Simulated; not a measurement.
# Gd2Zr2Sn2, r2SCAN: a self-consistent calculation at fixed positions

Program: an electronic-structure code (development build), plane waves with its own PAW datasets. The cell is a known structure type with other elements put in, at an estimated volume. It was generated, and needn't be a real material.

## Input

Lengths are in Å, energies in eV and positions fractional. Keys for the starting density, mixing and convergence are left out.

```yaml
crystal:
  lattice:
    - [4.317572, 0.0, 0.0]
    - [0.0, 4.317572, 0.0]
    - [0.0, 0.0, 7.697662]
  atoms:
    - { symbol: Gd, position: [0.25, 0.25, 0.661] }
    - { symbol: Gd, position: [0.75, 0.75, 0.339] }
    - { symbol: Zr, position: [0.75, 0.25, 0.0] }
    - { symbol: Zr, position: [0.25, 0.75, 0.0] }
    - { symbol: Sn, position: [0.25, 0.25, 0.22] }
    - { symbol: Sn, position: [0.75, 0.75, 0.78] }
kpoints:
  mp_grid: { grid: [4, 4, 3], shift: [0.0, 0.0, 0.5] }
magnetization:
  spin_polarized: false
scf:
  occupations: { method: fermi_dirac }
  lower_state_search: standard
hamiltonian:
  pseudopotentials: { kind: paw }
  xc: r2scan
basis:
  ecutwfc: 500
```

## Result

- Free energy: -39145.5904 eV per cell, -6524.2651 eV per atom (its zero depends on the PAW datasets)
- Energy extrapolated to zero smearing: -39145.4163 eV per cell
- Valence electrons: 88
- k-points at the start of the run: 26 (the crystal's symmetry wasn't imposed)
- Spin: not polarised

Electrons near each atom are the smooth valence density's integral over a sphere (radii in Å: Gd 1.40, Zr 1.40, Sn 1.40). The spheres may overlap, only waves up to 11 Å⁻¹ are summed, and the values aren't ionic charges.

| Atom | Electrons |
|---|---|
| Gd 1 | 15.86 |
| Gd 2 | 15.86 |
| Zr 3 | 10.36 |
| Zr 4 | 10.36 |
| Sn 5 | 12.77 |
| Sn 6 | 12.77 |

Long-wave Fourier components of the smooth valence density, as its integral over the cell times exp(-iG·r), in electrons:

| h k l | d, Å | Re | Im |
|---|---|---|---|
| 0 0 1 | 7.698 | 8.87 | 0.00 |
| 0 0 2 | 3.849 | -14.4 | 0.00 |
| 0 1 1 | 3.766 | 1.90 | 0.00 |
| 0 1 -1 | 3.766 | -1.90 | 0.00 |
| 1 0 1 | 3.766 | 1.90 | 0.00 |
| 1 0 -1 | 3.766 | -1.90 | 0.00 |
| 1 1 0 | 3.053 | -26.1 | 0.00 |
| 1 -1 0 | 3.053 | 26.1 | 0.00 |
| 0 1 2 | 2.873 | -23.9 | 0.00 |
| 0 1 -2 | 2.873 | 23.9 | 0.00 |
| 1 0 2 | 2.873 | -23.9 | 0.00 |
| 1 0 -2 | 2.873 | 23.9 | 0.00 |
| 1 1 1 | 2.838 | 18.8 | 0.00 |
| 1 1 -1 | 2.838 | 18.8 | 0.00 |

This state isn't known to be the ground state.
